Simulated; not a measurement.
# Cs2Tb2Mn2Se6, PBE: a self-consistent calculation at fixed positions

Program: an electronic-structure code (development build), plane waves with its own PAW datasets. The cell is a known structure type with other elements put in, then strained and with its atoms displaced. It was generated, and needn't be a real material.

## Input

Lengths are in Å, energies in eV and positions fractional. Keys for the starting density, mixing and convergence are left out.

```yaml
crystal:
  lattice:
    - [4.209906, -0.105455, -0.052577]
    - [2.299381, -7.883775, -0.07189]
    - [0.138458, -0.065134, -11.134335]
  atoms:
    - { symbol: Cs, position: [0.768591, 0.479571, 0.73373] }
    - { symbol: Cs, position: [0.24188, 0.448789, 0.241494] }
    - { symbol: Tb, position: [0.990606, 0.015549, 0.00331] }
    - { symbol: Tb, position: [0.028447, 0.007076, 0.531435] }
    - { symbol: Mn, position: [0.388484, 0.108336, 0.758694] }
    - { symbol: Mn, position: [0.575218, 0.91392, 0.233595] }
    - { symbol: Se, position: [0.349663, 0.198731, 0.950995] }
    - { symbol: Se, position: [0.629529, 0.727459, 0.445016] }
    - { symbol: Se, position: [0.64561, 0.737743, 0.052406] }
    - { symbol: Se, position: [0.400328, 0.275823, 0.556485] }
    - { symbol: Se, position: [0.029016, 0.90459, 0.75526] }
    - { symbol: Se, position: [0.949652, 0.075833, 0.271873] }
kpoints:
  mp_grid: { grid: [5, 3, 2], shift: [0.0, 0.0, 0.0] }
magnetization:
  spin_polarized: false
scf:
  occupations: { method: fermi_dirac }
  lower_state_search: "off"
hamiltonian:
  pseudopotentials: { kind: paw }
  xc: pbe
basis:
  ecutwfc: 420
```

## Result

- Free energy: -71840.9413 eV per cell, -5986.7451 eV per atom (its zero depends on the PAW datasets)
- Energy extrapolated to zero smearing: -71839.9791 eV per cell
- Valence electrons: 182
- k-points at the start of the run: 16
- Spin: not polarised

Electrons near each atom are the smooth valence density's integral over a sphere (radii in Å: Cs 1.40, Tb 1.40, Mn 1.40, Se 1.40). The spheres may overlap, only waves up to 11 Å⁻¹ are summed, and the values aren't ionic charges.

| Atom | Electrons |
|---|---|
| Cs 1 | 6.71 |
| Cs 2 | 6.70 |
| Tb 3 | 16.98 |
| Tb 4 | 16.85 |
| Mn 5 | 14.38 |
| Mn 6 | 14.23 |
| Se 7 | 15.33 |
| Se 8 | 14.88 |
| Se 9 | 14.97 |
| Se 10 | 15.01 |
| Se 11 | 15.07 |
| Se 12 | 15.07 |

Long-wave Fourier components of the smooth valence density, as its integral over the cell times exp(-iG·r), in electrons:

| h k l | d, Å | Re | Im |
|---|---|---|---|
| 0 0 1 | 11.131 | 0.90 | 3.16 |
| 0 1 0 | 7.823 | 67.9 | -4.92 |
| 0 1 1 | 6.433 | 27.0 | 3.53 |
| 0 1 -1 | 6.369 | -9.85 | -1.44 |
| 0 0 2 | 5.566 | 9.00 | -5.95 |
| 0 1 2 | 4.558 | -3.39 | 2.03 |
| 0 1 -2 | 4.512 | -5.67 | -0.75 |
| 1 1 0 | 4.112 | -9.26 | -5.24 |
| 1 0 0 | 4.011 | -1.12 | -0.82 |
| 0 2 0 | 3.912 | 8.50 | -8.79 |
| 1 1 1 | 3.892 | -19.7 | 1.01 |
| 1 1 -1 | 3.824 | -0.82 | -5.40 |
| 1 0 1 | 3.799 | 23.6 | 4.24 |
| 1 0 -1 | 3.749 | -21.5 | -4.10 |

This state isn't known to be the ground state.
